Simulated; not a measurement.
# F5AsK, a composed functional: a self-consistent calculation at fixed positions

Program: an electronic-structure code (development build), plane waves with its own PAW datasets. The cell is a crystal's, with a point defect. It was generated, and needn't be a real material.

## Input

Lengths are in Å, energies in eV and positions fractional. Keys for the starting density, mixing and convergence are left out.

```yaml
crystal:
  lattice:
    - [3.606916, 2.173714, 2.408191]
    - [-3.638569, 2.22904, 2.40775]
    - [0.032088, -4.290336, 2.309039]
  atoms:
    - { symbol: F, position: [0.290848, 0.247014, 0.928524] }
    - { symbol: F, position: [0.927729, 0.263879, 0.294118] }
    - { symbol: F, position: [0.296166, 0.928298, 0.280818] }
    - { symbol: F, position: [0.080723, 0.752698, 0.767239] }
    - { symbol: F, position: [0.722449, 0.066162, 0.725435] }
    - { symbol: As, position: [0.997101, 0.999515, 0.022441] }
    - { symbol: K, position: [0.492313, 0.491046, 0.489845] }
kpoints:
  mp_grid: { grid: [4, 4, 4], shift: [0.5, 0.0, 0.0] }
magnetization:
  spin_polarized: false
scf:
  occupations: { method: fermi_dirac, width: 0.0128 }
  lower_state_search: "off"
hamiltonian:
  pseudopotentials: { kind: paw }
  xc: { exchange: r2scan, correlation: pbe }
total_charge: -1
basis:
  ecutwfc: 500
```

## Result

- Free energy: -10453.3999 eV per cell, -1493.3428 eV per atom (its zero depends on the PAW datasets)
- Energy extrapolated to zero smearing: -10453.3999 eV per cell
- Valence electrons: 60
- k-points at the start of the run: 32
- Spin: not polarised

Electrons near each atom are the smooth valence density's integral over a sphere (radii in Å: F 0.96, As 1.40, K 1.40). The spheres may overlap, only waves up to 11 Å⁻¹ are summed, and the values aren't ionic charges.

| Atom | Electrons |
|---|---|
| F 1 | 6.76 |
| F 2 | 6.84 |
| F 3 | 6.81 |
| F 4 | 6.88 |
| F 5 | 6.79 |
| As 6 | 15.74 |
| K 7 | 7.85 |

Long-wave Fourier components of the smooth valence density, as its integral over the cell times exp(-iG·r), in electrons:

| h k l | d, Å | Re | Im |
|---|---|---|---|
| 0 1 0 | 4.782 | 16.9 | -6.46 |
| 1 0 0 | 4.749 | 12.2 | -6.33 |
| 0 0 1 | 4.724 | 7.79 | 0.84 |
| 0 1 -1 | 3.739 | 19.4 | -2.33 |
| 1 0 -1 | 3.690 | 18.5 | -4.26 |
| 1 -1 0 | 3.622 | 9.20 | -1.05 |
| 1 1 0 | 3.164 | 16.9 | 1.95 |
| 1 0 1 | 3.089 | 10.1 | -6.17 |
| 0 1 1 | 3.078 | 9.73 | -2.95 |
| 1 1 -1 | 2.988 | 19.9 | 6.03 |
| 1 -1 1 | 2.890 | 12.5 | -1.54 |
| 1 -1 -1 | 2.859 | 9.52 | -4.07 |
| 0 2 0 | 2.391 | 4.24 | 1.75 |
| 2 0 0 | 2.375 | 5.03 | 3.92 |

This state isn't known to be the ground state.
